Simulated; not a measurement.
# CsSbF5, r2SCAN: a self-consistent calculation at fixed positions

Program: an electronic-structure code (development build), plane waves with its own PAW datasets. The cell is a crystal's, with a point defect. It was generated, and needn't be a real material.

## Input

Lengths are in Å, energies in eV and positions fractional. Keys for the starting density, mixing and convergence are left out.

```yaml
crystal:
  lattice:
    - [3.876121, 2.432768, 2.606809]
    - [-4.000082, 2.440207, 2.77855]
    - [-0.055538, -4.666242, 2.521381]
  atoms:
    - { symbol: Cs, position: [0.519357, 0.54979, 0.508842] }
    - { symbol: Sb, position: [0.009302, 0.005493, 0.968145] }
    - { symbol: F, position: [0.923161, 0.231154, 0.26691] }
    - { symbol: F, position: [0.308372, 0.943181, 0.217832] }
    - { symbol: F, position: [0.790698, 0.742111, 0.070869] }
    - { symbol: F, position: [0.047959, 0.798526, 0.720032] }
    - { symbol: F, position: [0.72141, 0.044527, 0.785195] }
kpoints:
  mp_grid: { grid: [4, 4, 4], shift: [0.5, 0.5, 0.0] }
magnetization:
  spin_polarized: false
scf:
  occupations: { method: gaussian, width: 0.1509 }
  lower_state_search: "off"
hamiltonian:
  pseudopotentials: { kind: paw }
  xc: r2scan
total_charge: 1
basis:
  ecutwfc: 500
```

## Result

- Free energy: -16237.4659 eV per cell, -2319.6380 eV per atom (its zero depends on the PAW datasets)
- Energy extrapolated to zero smearing: -16237.4659 eV per cell
- Valence electrons: 58
- k-points at the start of the run: 32
- Spin: not polarised

Electrons near each atom are the smooth valence density's integral over a sphere (radii in Å: Cs 1.40, Sb 1.40, F 0.96). The spheres may overlap, only waves up to 11 Å⁻¹ are summed, and the values aren't ionic charges.

| Atom | Electrons |
|---|---|
| Cs 1 | 6.65 |
| Sb 2 | 14.86 |
| F 3 | 6.65 |
| F 4 | 6.67 |
| F 5 | 6.74 |
| F 6 | 6.91 |
| F 7 | 6.88 |

Long-wave Fourier components of the smooth valence density, as its integral over the cell times exp(-iG·r), in electrons:

| h k l | d, Å | Re | Im |
|---|---|---|---|
| 0 1 0 | 5.358 | 20.8 | 8.41 |
| 1 0 0 | 5.151 | 15.8 | 7.99 |
| 0 0 1 | 5.150 | 12.1 | -0.53 |
| 0 1 -1 | 4.055 | 22.0 | 0.43 |
| 1 0 -1 | 4.054 | 18.2 | 2.15 |
| 1 -1 0 | 3.935 | 11.6 | -0.75 |
| 1 1 0 | 3.525 | 14.7 | -1.27 |
| 0 1 1 | 3.445 | 9.36 | 6.47 |
| 1 0 1 | 3.334 | 7.74 | 6.69 |
| 1 1 -1 | 3.299 | 19.6 | -3.69 |
| 1 -1 -1 | 3.171 | 8.22 | -4.49 |
| 1 -1 1 | 3.084 | 10.1 | 1.18 |
| 0 2 0 | 2.679 | 3.79 | 0.01 |
| 1 1 1 | 2.631 | -17.0 | 5.35 |

This state isn't known to be the ground state.
